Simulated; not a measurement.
# P4Cu2Y2, a composed functional: a self-consistent calculation at fixed positions

Program: an electronic-structure code (development build), plane waves with its own PAW datasets. The cell is strained, with displaced atoms. It was generated, and needn't be a real material.

## Input

Lengths are in Å, energies in eV and positions fractional. Keys for the starting density, mixing and convergence are left out.

```yaml
crystal:
  lattice:
    - [2.531428, 2.586024, 0.122609]
    - [2.559888, -2.614179, 0.003583]
    - [-0.231243, -0.215781, -9.58543]
  atoms:
    - { symbol: P, position: [0.24087, 0.247484, 0.993951] }
    - { symbol: P, position: [0.740589, 0.744379, 0.998803] }
    - { symbol: Cu, position: [0.253958, 0.247575, 0.494306] }
    - { symbol: Cu, position: [0.747059, 0.74014, 0.497626] }
    - { symbol: "Y", position: [0.248454, 0.740436, 0.768818] }
    - { symbol: "Y", position: [0.750732, 0.256916, 0.235054] }
    - { symbol: P, position: [0.25903, 0.737825, 0.337573] }
    - { symbol: P, position: [0.751317, 0.252353, 0.656886] }
kpoints:
  mp_grid: { grid: [5, 5, 2], shift: [0.0, 0.5, 0.0] }
magnetization:
  spin_polarized: false
scf:
  occupations: { method: cold, width: 0.0187 }
  lower_state_search: "off"
hamiltonian:
  pseudopotentials: { kind: paw }
  xc: { exchange: { b88: 0.64, pbe: 0.36 }, correlation: pbe }
basis:
  ecutwfc: 420
```

## Result

- Free energy: -24013.7816 eV per cell, -3001.7227 eV per atom (its zero depends on the PAW datasets)
- Energy extrapolated to zero smearing: -24013.7815 eV per cell
- Valence electrons: 80
- k-points at the start of the run: 26
- Spin: not polarised

Electrons near each atom are the smooth valence density's integral over a sphere (radii in Å: P 1.39, Cu 1.40, Y 1.40). The spheres may overlap, only waves up to 11 Å⁻¹ are summed, and the values aren't ionic charges.

| Atom | Electrons |
|---|---|
| P 1 | 4.57 |
| P 2 | 4.58 |
| Cu 3 | 19.06 |
| Cu 4 | 19.07 |
| Y 5 | 9.12 |
| Y 6 | 9.11 |
| P 7 | 4.97 |
| P 8 | 4.91 |

Long-wave Fourier components of the smooth valence density, as its integral over the cell times exp(-iG·r), in electrons:

| h k l | d, Å | Re | Im |
|---|---|---|---|
| 0 0 1 | 9.569 | -30.5 | -0.84 |
| 0 0 2 | 4.785 | 22.1 | 2.30 |
| 0 1 0 | 3.658 | -1.71 | -0.03 |
| 1 0 0 | 3.612 | -0.71 | -0.01 |
| 1 0 -1 | 3.456 | -7.20 | -0.43 |
| 0 1 -1 | 3.421 | 9.08 | 0.21 |
| 0 1 1 | 3.413 | -7.61 | 0.28 |
| 1 0 1 | 3.307 | 8.37 | -0.05 |
| 0 0 3 | 3.190 | -25.4 | -1.66 |
| 1 0 -2 | 2.980 | -6.87 | 0.23 |
| 0 1 -2 | 2.910 | 4.39 | 0.09 |
| 0 1 2 | 2.901 | -4.59 | -0.18 |
| 1 0 2 | 2.794 | 4.77 | -0.04 |
| 1 -1 0 | 2.598 | 18.3 | -0.83 |

This state isn't known to be the ground state.
